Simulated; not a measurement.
# O6Ba2Mn2, PBE: a self-consistent calculation at fixed positions

Program: an electronic-structure code (development build), plane waves with its own PAW datasets. The cell is disordered. It was generated, and needn't be a real material.

## Input

Lengths are in Å, energies in eV and positions fractional. Keys for the starting density, mixing and convergence are left out.

```yaml
crystal:
  lattice:
    - [4.866909, -0.739239, -0.095319]
    - [0.005311, 5.075149, -0.413738]
    - [0.599025, 0.278311, 5.879812]
  atoms:
    - { symbol: O, position: [0.440457, 0.704246, 0.643432] }
    - { symbol: O, position: [0.027611, 0.452671, 0.154572] }
    - { symbol: O, position: [0.981101, 0.17501, 0.985394] }
    - { symbol: O, position: [0.259357, 0.756003, 0.938112] }
    - { symbol: O, position: [0.601369, 0.750714, 0.955425] }
    - { symbol: O, position: [0.622544, 0.07805, 0.51511] }
    - { symbol: Ba, position: [0.503004, 0.284981, 0.142844] }
    - { symbol: Ba, position: [0.907515, 0.518241, 0.653088] }
    - { symbol: Mn, position: [0.960806, 0.964258, 0.312533] }
    - { symbol: Mn, position: [0.242151, 0.067564, 0.705961] }
kpoints:
  mp_grid: { grid: [4, 4, 3], shift: [0.0, 0.0, 0.0] }
magnetization:
  spin_polarized: false
scf:
  occupations: { method: fermi_dirac }
  lower_state_search: "off"
hamiltonian:
  pseudopotentials: { kind: paw }
  xc: pbe
basis:
  ecutwfc: 420
```

## Result

- Free energy: -23087.8100 eV per cell, -2308.7810 eV per atom (its zero depends on the PAW datasets)
- Energy extrapolated to zero smearing: -23087.5530 eV per cell
- Valence electrons: 86
- k-points at the start of the run: 26
- Spin: not polarised

Electrons near each atom are the smooth valence density's integral over a sphere (radii in Å: O 0.95, Ba 1.40, Mn 1.40). The spheres may overlap, only waves up to 11 Å⁻¹ are summed, and the values aren't ionic charges.

| Atom | Electrons |
|---|---|
| O 1 | 5.42 |
| O 2 | 5.46 |
| O 3 | 5.53 |
| O 4 | 5.41 |
| O 5 | 5.44 |
| O 6 | 5.51 |
| Ba 7 | 7.50 |
| Ba 8 | 7.50 |
| Mn 9 | 14.05 |
| Mn 10 | 14.34 |

Long-wave Fourier components of the smooth valence density, as its integral over the cell times exp(-iG·r), in electrons:

| h k l | d, Å | Re | Im |
|---|---|---|---|
| 0 0 1 | 5.899 | 1.65 | 5.23 |
| 0 1 0 | 5.035 | 17.1 | -1.05 |
| 1 0 0 | 4.858 | 9.05 | -6.58 |
| 1 0 1 | 3.885 | 13.0 | -14.6 |
| 0 1 -1 | 3.874 | -4.07 | 0.41 |
| 0 1 1 | 3.787 | -13.7 | 0.57 |
| 1 -1 0 | 3.781 | 4.26 | -0.73 |
| 1 0 -1 | 3.628 | -12.6 | 8.26 |
| 1 -1 1 | 3.292 | 4.26 | 0.02 |
| 1 1 0 | 3.268 | 4.31 | -10.8 |
| 1 -1 -1 | 3.084 | -5.99 | 12.5 |
| 0 0 2 | 2.950 | -5.03 | -7.65 |
| 1 1 1 | 2.897 | 20.7 | -14.0 |
| 1 1 -1 | 2.821 | -19.1 | 2.20 |

This state isn't known to be the ground state.
